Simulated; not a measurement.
# Cl6Ru2, PBE with spin-orbit coupling: a self-consistent calculation at fixed positions

Program: an electronic-structure code (development build), plane waves with its own PAW datasets. The cell matches entry 1539543 of the Crystallography Open Database, at 0.992 times its volume per atom.

## Input

Lengths are in Å, energies in eV and positions fractional. Keys for the starting density, mixing and convergence are left out.

```yaml
crystal:
  lattice:
    - [6.107785, 0.0, 0.0]
    - [-3.053893, 5.289502, 0.0]
    - [0.0, 0.0, 5.637112]
  atoms:
    - { symbol: Cl, position: [0.31, 0.0, 0.25] }
    - { symbol: Cl, position: [0.31, 0.31, 0.75] }
    - { symbol: Cl, position: [0.0, 0.31, 0.25] }
    - { symbol: Cl, position: [0.69, 0.0, 0.75] }
    - { symbol: Cl, position: [0.69, 0.69, 0.25] }
    - { symbol: Cl, position: [0.0, 0.69, 0.75] }
    - { symbol: Ru, position: [0.0, 0.0, 0.0], spin: 2, spin_axis: [0.0, 0.0, 1.0] }
    - { symbol: Ru, position: [0.0, 0.0, 0.5], spin: 2, spin_axis: [0.0, 0.0, 1.0] }
kpoints:
  mp_grid: { grid: [4, 4, 3], shift: [0.0, 0.0, 0.5] }
magnetization:
  noncollinear: true
  spin_orbit: true
scf:
  occupations: { method: fermi_dirac }
hamiltonian:
  pseudopotentials: { kind: paw_fr }
  xc: pbe
basis:
  ecutwfc: 420
```

## Result

- Free energy: -18242.0688 eV per cell, -2280.2586 eV per atom (its zero depends on the PAW datasets)
- Energy extrapolated to zero smearing: -18241.9960 eV per cell
- Valence electrons: 74
- k-points at the start of the run: 8
- Spin: spinor wavefunctions, with every site's spin moment under 0.01 μB

Electrons near each atom are the smooth valence density's integral over a sphere (radii in Å: Cl 1.28, Ru 1.40). The spheres may overlap, only waves up to 11 Å⁻¹ are summed, and the values aren't ionic charges.

| Atom | Electrons |
|---|---|
| Cl 1 | 6.25 |
| Cl 2 | 6.25 |
| Cl 3 | 6.25 |
| Cl 4 | 6.25 |
| Cl 5 | 6.25 |
| Cl 6 | 6.25 |
| Ru 7 | 15.29 |
| Ru 8 | 15.29 |

Long-wave Fourier components of the smooth valence density, as the integral over the cell of the density times exp(-iG·r), in electrons:

| h k l | d, Å | Re | Im |
|---|---|---|---|
| 0 1 0 | 5.290 | 29.5 | 0.00 |
| 1 0 0 | 5.290 | 29.5 | 0.00 |
| 1 -1 0 | 5.290 | 29.5 | 0.00 |
| 1 1 0 | 3.054 | 9.13 | 0.00 |
| 1 -2 0 | 3.054 | 9.13 | 0.00 |
| 2 -1 0 | 3.054 | 9.13 | 0.00 |
| 0 0 2 | 2.819 | -1.02 | 0.00 |
| 1 1 1 | 2.685 | -14.7 | 0.00 |
| 1 1 -1 | 2.685 | 14.7 | 0.00 |
| 1 -2 1 | 2.685 | -14.7 | 0.00 |
| 1 -2 -1 | 2.685 | 14.7 | 0.00 |
| 2 -1 1 | 2.685 | 14.7 | 0.00 |
| 2 -1 -1 | 2.685 | -14.7 | 0.00 |
| 0 2 0 | 2.645 | 13.9 | 0.00 |

This state isn't known to be the ground state.
